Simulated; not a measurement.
# Ca2Bi4, PBE: a self-consistent calculation at fixed positions

Program: an electronic-structure code (development build), plane waves with its own PAW datasets. The cell is strained, with displaced atoms. It was generated, and needn't be a real material.

## Input

Lengths are in Å, energies in eV and positions fractional. Keys for the starting density, mixing and convergence are left out.

```yaml
crystal:
  lattice:
    - [4.755755, -0.047595, 0.071436]
    - [2.464358, -8.419058, -0.139791]
    - [-0.070154, -0.094859, -4.636566]
  atoms:
    - { symbol: Ca, position: [0.083035, 0.813475, 0.737806] }
    - { symbol: Ca, position: [0.889689, 0.201684, 0.259323] }
    - { symbol: Bi, position: [0.440479, 0.128992, 0.764087] }
    - { symbol: Bi, position: [0.553231, 0.860979, 0.24605] }
    - { symbol: Bi, position: [0.737565, 0.511633, 0.738724] }
    - { symbol: Bi, position: [0.243466, 0.496809, 0.232921] }
kpoints:
  mp_grid: { grid: [4, 2, 4], shift: [0.5, 0.0, 0.0] }
magnetization:
  spin_polarized: false
scf:
  occupations: { method: fermi_dirac, width: 0.0394 }
  lower_state_search: "off"
hamiltonian:
  pseudopotentials: { kind: paw }
  xc: pbe
basis:
  ecutwfc: 420
```

## Result

- Free energy: -53223.1412 eV per cell, -8870.5235 eV per atom (its zero depends on the PAW datasets)
- Energy extrapolated to zero smearing: -53223.1359 eV per cell
- Valence electrons: 80
- k-points at the start of the run: 16
- Spin: not polarised

Electrons near each atom are the smooth valence density's integral over a sphere (radii in Å: Ca 1.40, Bi 1.40). The spheres may overlap, only waves up to 11 Å⁻¹ are summed, and the values aren't ionic charges.

| Atom | Electrons |
|---|---|
| Ca 1 | 8.43 |
| Ca 2 | 8.41 |
| Bi 3 | 12.87 |
| Bi 4 | 12.86 |
| Bi 5 | 12.83 |
| Bi 6 | 12.82 |

Long-wave Fourier components of the smooth valence density, as its integral over the cell times exp(-iG·r), in electrons:

| h k l | d, Å | Re | Im |
|---|---|---|---|
| 0 1 0 | 8.389 | -2.88 | 1.00 |
| 0 0 1 | 4.632 | 0.66 | 0.01 |
| 1 1 0 | 4.599 | -8.16 | -0.55 |
| 1 0 0 | 4.548 | -9.11 | 0.59 |
| 0 2 0 | 4.194 | 7.77 | -0.22 |
| 0 1 1 | 4.128 | 1.61 | 0.44 |
| 0 1 -1 | 3.985 | -1.38 | -1.69 |
| 1 2 0 | 3.660 | -6.47 | -0.32 |
| 1 -1 0 | 3.584 | -8.84 | -0.26 |
| 1 0 -1 | 3.313 | 3.01 | -1.45 |
| 1 1 -1 | 3.294 | -3.90 | 1.76 |
| 1 1 1 | 3.234 | 0.76 | 1.56 |
| 1 0 1 | 3.181 | -5.78 | -1.99 |
| 0 2 1 | 3.176 | 11.6 | 1.17 |

This state isn't known to be the ground state.
